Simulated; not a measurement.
# Ti2Al2, HSE06: a self-consistent calculation at fixed positions

Program: an electronic-structure code (development build), plane waves with its own PAW datasets. The cell is strained, with displaced atoms. It was generated, and needn't be a real material.

## Input

Lengths are in Å, energies in eV and positions fractional. Keys for the starting density, mixing and convergence are left out.

```yaml
crystal:
  lattice:
    - [2.85272, -0.004007, -4.063305]
    - [0.022864, 2.867922, 0.018783]
    - [2.839165, 0.049735, 4.05383]
  atoms:
    - { symbol: Ti, position: [0.968594, 0.941124, 0.976276], spin: 1.0 }
    - { symbol: Ti, position: [0.537252, 0.959097, 0.507797], spin: 1.0 }
    - { symbol: Al, position: [0.988989, 0.385997, 0.540918] }
    - { symbol: Al, position: [0.468924, 0.53188, 0.021146] }
kpoints:
  mp_grid: { grid: [4, 6, 4], shift: [0, 0, 0] }
magnetization:
  spin_polarized: true
scf:
  occupations: { method: fermi_dirac }
hamiltonian:
  pseudopotentials: { kind: paw }
  xc: hse06
basis:
  ecutwfc: 420
```

## Result

- Free energy: -6074.6132 eV per cell, -1518.6533 eV per atom (its zero depends on the PAW datasets)
- Energy extrapolated to zero smearing: -6074.5846 eV per cell
- Valence electrons: 30
- k-points at the start of the run: 52
- Spin: collinear
- Total spin moment of the cell: about 1.1 μB

Electrons near each atom are the smooth valence density's integral over a sphere (radii in Å: Ti 1.40, Al 1.40). The spheres may overlap, only waves up to 11 Å⁻¹ are summed, and the values aren't ionic charges. The spin moments are the program's own, from other spheres that don't overlap.

| Atom | Electrons | Spin moment, μB |
|---|---|---|
| Ti 1 | 10.98 | 0.73 |
| Ti 2 | 10.99 | 0.09 |
| Al 3 | 2.37 | -0.01 |
| Al 4 | 2.28 | -0.02 |

Long-wave Fourier components of the smooth valence density, as its integral over the cell times exp(-iG·r), in electrons:

| h k l | d, Å | Re | Im |
|---|---|---|---|
| 1 0 0 | 4.668 | 0.08 | 3.93 |
| 0 0 1 | 4.652 | -0.08 | 2.11 |
| 1 0 -1 | 4.058 | 15.3 | -2.16 |
| 0 1 0 | 2.868 | 12.5 | 4.09 |
| 1 0 1 | 2.846 | 12.2 | 0.48 |
| 0 1 1 | 2.464 | -0.59 | 1.91 |
| 1 1 0 | 2.449 | -0.82 | 3.04 |
| 2 0 -1 | 2.447 | 0.32 | 3.90 |
| 1 0 -2 | 2.440 | -0.05 | 0.25 |
| 1 -1 0 | 2.437 | 0.70 | 1.93 |
| 0 1 -1 | 2.419 | 0.15 | -0.39 |
| 1 -1 -1 | 2.357 | 10.8 | -4.28 |
| 2 0 0 | 2.334 | 10.4 | -0.40 |
| 1 1 -1 | 2.327 | 10.9 | 2.73 |

This state isn't known to be the ground state.
